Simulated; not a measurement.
# Rb2I6Pt, r2SCANh: a self-consistent calculation at fixed positions

Program: an electronic-structure code (development build), plane waves with its own PAW datasets. The cell matches entry 7222602 of the Crystallography Open Database, at 1.030 times its volume per atom.

## Input

Lengths are in Å, energies in eV and positions fractional. Keys for the starting density, mixing and convergence are left out.

```yaml
crystal:
  lattice:
    - [0.0, 5.664302, 5.664302]
    - [5.664302, 0.0, 5.664302]
    - [5.664302, 5.664302, 0.0]
  atoms:
    - { symbol: Rb, position: [0.25, 0.25, 0.25] }
    - { symbol: Rb, position: [0.75, 0.75, 0.75] }
    - { symbol: I, position: [0.2392, 0.2392, 0.7608] }
    - { symbol: I, position: [0.7608, 0.7608, 0.2392] }
    - { symbol: I, position: [0.7608, 0.2392, 0.2392] }
    - { symbol: I, position: [0.2392, 0.7608, 0.7608] }
    - { symbol: I, position: [0.2392, 0.7608, 0.2392] }
    - { symbol: I, position: [0.7608, 0.2392, 0.7608] }
    - { symbol: Pt, position: [0.0, 0.0, 0.0] }
kpoints:
  mp_grid: { grid: [2, 2, 2], shift: [0, 0, 0] }
magnetization:
  spin_polarized: false
scf:
  occupations: { method: fermi_dirac }
hamiltonian:
  pseudopotentials: { kind: paw }
  xc: r2scanh
basis:
  ecutwfc: 500
```

## Result

The hybrid ran on the mesh above. Its free energy and density were then corrected to a 3×3×3 mesh, by adding the change that an r2SCAN run showed between the two meshes.

- Free energy: -64267.9053 eV per cell, -7140.8784 eV per atom (its zero depends on the PAW datasets)
- Valence electrons: 138
- k-points at the start of the run: 3
- Spin: not polarised

Electrons near each atom are the smooth valence density's integral over a sphere (radii in Å: Rb 1.40, I 1.40, Pt 1.40). The spheres may overlap, only waves up to 11 Å⁻¹ are summed, and the values aren't ionic charges.

| Atom | Electrons |
|---|---|
| Rb 1 | 7.46 |
| Rb 2 | 7.46 |
| I 3 | 15.10 |
| I 4 | 15.10 |
| I 5 | 15.10 |
| I 6 | 15.10 |
| I 7 | 15.10 |
| I 8 | 15.10 |
| Pt 9 | 16.90 |

Long-wave Fourier components of the smooth valence density, as its integral over the cell times exp(-iG·r), in electrons:

| h k l | d, Å | Re | Im |
|---|---|---|---|
| 0 0 1 | 6.541 | 22.1 | 0.00 |
| 0 1 0 | 6.541 | 22.1 | 0.00 |
| 1 0 0 | 6.541 | 22.1 | 0.00 |
| 1 1 1 | 6.541 | 22.1 | 0.00 |
| 0 1 1 | 5.664 | 30.6 | 0.00 |
| 1 0 1 | 5.664 | 30.6 | 0.00 |
| 1 1 0 | 5.664 | 30.6 | 0.00 |
| 0 1 -1 | 4.005 | -0.28 | 0.00 |
| 1 0 -1 | 4.005 | -0.28 | 0.00 |
| 1 1 2 | 4.005 | -0.28 | 0.00 |
| 1 -1 0 | 4.005 | -0.28 | 0.00 |
| 1 2 1 | 4.005 | -0.28 | 0.00 |
| 2 1 1 | 4.005 | -0.28 | 0.00 |
| 0 1 2 | 3.416 | 10.5 | 0.00 |

This state isn't known to be the ground state.
